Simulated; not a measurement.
# Sr2Au10, a composed functional: a self-consistent calculation at fixed positions

Program: an electronic-structure code (development build), plane waves with its own PAW datasets. The cell is strained, with displaced atoms. It was generated, and needn't be a real material.

## Input

Lengths are in Å, energies in eV and positions fractional. Keys for the starting density, mixing and convergence are left out.

```yaml
crystal:
  lattice:
    - [2.862013, 4.866173, 0.049914]
    - [-2.74086, 4.796225, 0.064299]
    - [-0.023601, 0.108187, 9.483175]
  atoms:
    - { symbol: Sr, position: [0.003408, 0.010838, 0.99444] }
    - { symbol: Sr, position: [0.004391, 0.014642, 0.500689] }
    - { symbol: Au, position: [0.34148, 0.32372, 0.00486] }
    - { symbol: Au, position: [0.338989, 0.32949, 0.505077] }
    - { symbol: Au, position: [0.680669, 0.659488, 0.996092] }
    - { symbol: Au, position: [0.675837, 0.678827, 0.508934] }
    - { symbol: Au, position: [0.504337, 0.498168, 0.251789] }
    - { symbol: Au, position: [0.488414, 0.480986, 0.749873] }
    - { symbol: Au, position: [0.483059, 0.987765, 0.238203] }
    - { symbol: Au, position: [0.495117, 0.993187, 0.747169] }
    - { symbol: Au, position: [0.020137, 0.489726, 0.258774] }
    - { symbol: Au, position: [0.98519, 0.505409, 0.746006] }
kpoints:
  mp_grid: { grid: [4, 4, 2], shift: [0.0, 0.0, 0.5] }
magnetization:
  spin_polarized: false
scf:
  occupations: { method: fermi_dirac }
  lower_state_search: "off"
hamiltonian:
  pseudopotentials: { kind: paw }
  xc: { exchange: { rpbe: 0.28, pbe: 0.72 }, correlation: lyp }
basis:
  ecutwfc: 420
```

## Result

- Free energy: -138483.6606 eV per cell, -11540.3051 eV per atom (its zero depends on the PAW datasets)
- Energy extrapolated to zero smearing: -138483.5914 eV per cell
- Valence electrons: 210
- k-points at the start of the run: 16
- Spin: not polarised

Electrons near each atom are the smooth valence density's integral over a sphere (radii in Å: Sr 1.40, Au 1.40). The spheres may overlap, only waves up to 11 Å⁻¹ are summed, and the values aren't ionic charges.

| Atom | Electrons |
|---|---|
| Sr 1 | 8.01 |
| Sr 2 | 8.01 |
| Au 3 | 17.89 |
| Au 4 | 17.90 |
| Au 5 | 17.88 |
| Au 6 | 17.90 |
| Au 7 | 17.89 |
| Au 8 | 17.92 |
| Au 9 | 17.92 |
| Au 10 | 17.94 |
| Au 11 | 17.87 |
| Au 12 | 17.91 |

Long-wave Fourier components of the smooth valence density, as the integral over the cell of the density times exp(-iG·r), in electrons:

| h k l | d, Å | Re | Im |
|---|---|---|---|
| 0 0 1 | 9.481 | -0.63 | 1.89 |
| 1 0 0 | 4.899 | -48.0 | -1.96 |
| 1 1 0 | 4.829 | -50.8 | -1.17 |
| 0 1 0 | 4.794 | -46.8 | -2.21 |
| 0 0 2 | 4.741 | -16.9 | -4.05 |
| 1 0 1 | 4.365 | -5.62 | 0.04 |
| 1 1 1 | 4.344 | -0.90 | -1.96 |
| 1 0 -1 | 4.340 | 2.31 | 0.62 |
| 0 1 1 | 4.306 | 0.71 | -1.05 |
| 1 1 -1 | 4.263 | 2.95 | 0.02 |
| 0 1 -1 | 4.250 | 1.47 | -0.65 |
| 1 1 2 | 3.423 | 8.68 | 4.73 |
| 1 0 2 | 3.419 | 10.7 | 8.43 |
| 0 1 2 | 3.398 | 11.5 | -2.78 |

This state isn't known to be the ground state.
